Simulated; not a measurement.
# Si2Rh4Ce2, PBE: a self-consistent calculation at fixed positions

Program: an electronic-structure code (development build), plane waves with its own PAW datasets. The cell matches entry 1533784 of the Crystallography Open Database, at 1.050 times its volume per atom.

## Input

Lengths are in Å, energies in eV and positions fractional. Keys for the starting density, mixing and convergence are left out.

```yaml
crystal:
  lattice:
    - [4.107273, 0.0, 0.0]
    - [2.053637, -9.009719, 0.0]
    - [0.0, 0.0, -4.133901]
  atoms:
    - { symbol: Si, position: [0.3203, 0.3594, 0.75] }
    - { symbol: Si, position: [0.6797, 0.6406, 0.25] }
    - { symbol: Rh, position: [0.75019, 0.49962, 0.75] }
    - { symbol: Rh, position: [0.24981, 0.50038, 0.25] }
    - { symbol: Ce, position: [0.09897, 0.80206, 0.75] }
    - { symbol: Ce, position: [0.90103, 0.19794, 0.25] }
    - { symbol: Rh, position: [0.45339, 0.09322, 0.75] }
    - { symbol: Rh, position: [0.54661, 0.90678, 0.25] }
kpoints:
  mp_grid: { grid: [5, 2, 4], shift: [0.5, 0.5, 0.0] }
magnetization:
  spin_polarized: false
scf:
  occupations: { method: fermi_dirac }
  lower_state_search: "off"
hamiltonian:
  pseudopotentials: { kind: paw }
  xc: pbe
basis:
  ecutwfc: 420
```

## Result

- Free energy: -40042.2750 eV per cell, -5005.2844 eV per atom (its zero depends on the PAW datasets)
- Energy extrapolated to zero smearing: -40042.0585 eV per cell
- Valence electrons: 100
- k-points at the start of the run: 15
- Spin: not polarised

Electrons near each atom are the smooth valence density's integral over a sphere (radii in Å: Si 1.40, Rh 1.40, Ce 1.40). The spheres may overlap, only waves up to 11 Å⁻¹ are summed, and the values aren't ionic charges.

| Atom | Electrons |
|---|---|
| Si 1 | 3.83 |
| Si 2 | 3.83 |
| Rh 3 | 16.48 |
| Rh 4 | 16.48 |
| Ce 5 | 9.28 |
| Ce 6 | 9.28 |
| Rh 7 | 16.34 |
| Rh 8 | 16.34 |

Long-wave Fourier components of the smooth valence density, as its integral over the cell times exp(-iG·r), in electrons:

| h k l | d, Å | Re | Im |
|---|---|---|---|
| 0 1 0 | 9.010 | -2.97 | 0.00 |
| 0 2 0 | 4.505 | 25.1 | 0.00 |
| 1 0 0 | 4.005 | -15.7 | 0.00 |
| 1 1 0 | 4.005 | -15.7 | 0.00 |
| 0 1 1 | 3.757 | 4.87 | 0.00 |
| 0 1 -1 | 3.757 | -4.87 | 0.00 |
| 1 2 0 | 3.390 | -15.5 | 0.00 |
| 1 -1 0 | 3.390 | -15.5 | 0.00 |
| 0 2 1 | 3.046 | 12.1 | 0.00 |
| 0 2 -1 | 3.046 | -12.1 | 0.00 |
| 0 3 0 | 3.003 | -31.2 | 0.00 |
| 1 0 1 | 2.876 | -8.07 | 0.00 |
| 1 0 -1 | 2.876 | 8.07 | 0.00 |
| 1 1 1 | 2.876 | 8.07 | 0.00 |

This state isn't known to be the ground state.
